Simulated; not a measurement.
# NiO2Ca2Ir2, r2SCAN: a self-consistent calculation at fixed positions

Program: an electronic-structure code (development build), plane waves with its own PAW datasets. The cell is a known structure type with other elements put in, then strained and with its atoms displaced. It was generated, and needn't be a real material.

## Input

Lengths are in Å, energies in eV and positions fractional. Keys for the starting density, mixing and convergence are left out.

```yaml
crystal:
  lattice:
    - [0.001024, 3.588572, 0.005703]
    - [3.593246, 0.001024, 0.004712]
    - [1.788009, 1.783752, -6.960023]
  atoms:
    - { symbol: Ni, position: [0.015034, 0.990724, 0.993752] }
    - { symbol: O, position: [0.51946, 0.005443, 0.010332] }
    - { symbol: O, position: [0.004822, 0.532152, 0.985399] }
    - { symbol: Ca, position: [0.38563, 0.326798, 0.239001] }
    - { symbol: Ca, position: [0.591899, 0.593756, 0.783096] }
    - { symbol: Ir, position: [0.193981, 0.165583, 0.667595] }
    - { symbol: Ir, position: [0.842695, 0.816185, 0.366746] }
kpoints:
  mp_grid: { grid: [5, 5, 3], shift: [0.0, 0.0, 0.0] }
magnetization:
  spin_polarized: false
scf:
  occupations: { method: fermi_dirac }
  lower_state_search: "off"
hamiltonian:
  pseudopotentials: { kind: paw }
  xc: r2scan
basis:
  ecutwfc: 500
```

## Result

- Free energy: -34519.1795 eV per cell, -4931.3114 eV per atom (its zero depends on the PAW datasets)
- Energy extrapolated to zero smearing: -34519.0493 eV per cell
- Valence electrons: 84
- k-points at the start of the run: 38
- Spin: not polarised

Electrons near each atom are the smooth valence density's integral over a sphere (radii in Å: Ni 1.38, O 0.95, Ca 1.40, Ir 1.40). The spheres may overlap, only waves up to 11 Å⁻¹ are summed, and the values aren't ionic charges.

| Atom | Electrons |
|---|---|
| Ni 1 | 19.70 |
| O 2 | 5.85 |
| O 3 | 5.88 |
| Ca 4 | 9.00 |
| Ca 5 | 9.11 |
| Ir 6 | 16.06 |
| Ir 7 | 15.95 |

Long-wave Fourier components of the smooth valence density, as its integral over the cell times exp(-iG·r), in electrons:

| h k l | d, Å | Re | Im |
|---|---|---|---|
| 0 0 1 | 6.965 | 12.8 | 2.59 |
| 0 0 2 | 3.483 | 4.65 | 4.62 |
| 0 1 0 | 3.482 | 16.6 | 0.13 |
| 1 0 0 | 3.478 | 14.4 | -2.79 |
| 0 1 1 | 3.477 | 14.2 | -1.01 |
| 1 0 1 | 3.472 | 15.6 | -1.95 |
| 0 1 -1 | 2.845 | 1.36 | 0.74 |
| 1 0 -1 | 2.844 | -0.62 | -1.14 |
| 0 1 2 | 2.838 | -0.91 | 4.67 |
| 1 0 2 | 2.835 | 1.91 | 7.21 |
| 1 1 1 | 2.540 | 30.2 | 1.10 |
| 1 -1 0 | 2.538 | 30.0 | -6.75 |
| 1 1 0 | 2.389 | -3.62 | 1.76 |
| 1 -1 -1 | 2.385 | -1.82 | -2.28 |

This state isn't known to be the ground state.
